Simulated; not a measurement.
# PbF6Sb, r2SCAN: a self-consistent calculation at fixed positions

Program: an electronic-structure code (development build), plane waves with its own PAW datasets. The cell is a known structure type with other elements put in, then strained and with its atoms displaced. It was generated, and needn't be a real material.

## Input

Lengths are in Å, energies in eV and positions fractional. Keys for the starting density, mixing and convergence are left out.

```yaml
crystal:
  lattice:
    - [2.70266, 4.601715, 0.094167]
    - [-2.627894, 4.55855, 0.003247]
    - [0.057389, -3.002502, 4.957347]
  atoms:
    - { symbol: Pb, position: [0.517516, 0.515885, 0.499223] }
    - { symbol: F, position: [0.233321, 0.638806, 0.762691] }
    - { symbol: F, position: [0.919284, 0.218196, 0.733947] }
    - { symbol: F, position: [0.589876, 0.930662, 0.770209] }
    - { symbol: F, position: [0.739379, 0.409408, 0.235721] }
    - { symbol: F, position: [0.0841, 0.778514, 0.256682] }
    - { symbol: F, position: [0.400249, 0.134941, 0.27432] }
    - { symbol: Sb, position: [0.993264, 0.007738, 0.001853] }
kpoints:
  mp_grid: { grid: [4, 4, 4], shift: [0.0, 0.0, 0.0] }
magnetization:
  spin_polarized: false
scf:
  occupations: { method: fermi_dirac }
  lower_state_search: "off"
hamiltonian:
  pseudopotentials: { kind: paw }
  xc: r2scan
basis:
  ecutwfc: 500
```

## Result

- Free energy: -23278.1462 eV per cell, -2909.7683 eV per atom (its zero depends on the PAW datasets)
- Energy extrapolated to zero smearing: -23278.1110 eV per cell
- Valence electrons: 71
- k-points at the start of the run: 36
- Spin: not polarised

Electrons near each atom are the smooth valence density's integral over a sphere (radii in Å: Pb 1.40, F 0.96, Sb 1.40). The spheres may overlap, only waves up to 11 Å⁻¹ are summed, and the values aren't ionic charges.

| Atom | Electrons |
|---|---|
| Pb 1 | 12.17 |
| F 2 | 6.77 |
| F 3 | 6.74 |
| F 4 | 6.75 |
| F 5 | 6.79 |
| F 6 | 6.74 |
| F 7 | 6.74 |
| Sb 8 | 13.15 |

Long-wave Fourier components of the smooth valence density, as its integral over the cell times exp(-iG·r), in electrons:

| h k l | d, Å | Re | Im |
|---|---|---|---|
| 0 0 1 | 4.987 | 1.04 | -0.18 |
| 1 0 0 | 4.479 | 1.89 | 1.11 |
| 1 1 -1 | 4.354 | 0.96 | 1.69 |
| 0 1 0 | 4.352 | 4.06 | -0.18 |
| 1 1 0 | 3.941 | 23.2 | -0.41 |
| 0 1 -1 | 3.935 | 21.7 | -2.70 |
| 1 0 -1 | 3.874 | 19.4 | -0.49 |
| 1 0 1 | 2.969 | 14.8 | 0.97 |
| 0 1 1 | 2.870 | 12.1 | 2.50 |
| 1 1 -2 | 2.868 | 14.9 | 0.49 |
| 2 1 -1 | 2.667 | -1.12 | -1.65 |
| 1 -1 0 | 2.664 | 1.30 | -1.66 |
| 1 2 -1 | 2.631 | -1.83 | -0.23 |
| 1 1 1 | 2.529 | 2.15 | 1.59 |

This state isn't known to be the ground state.
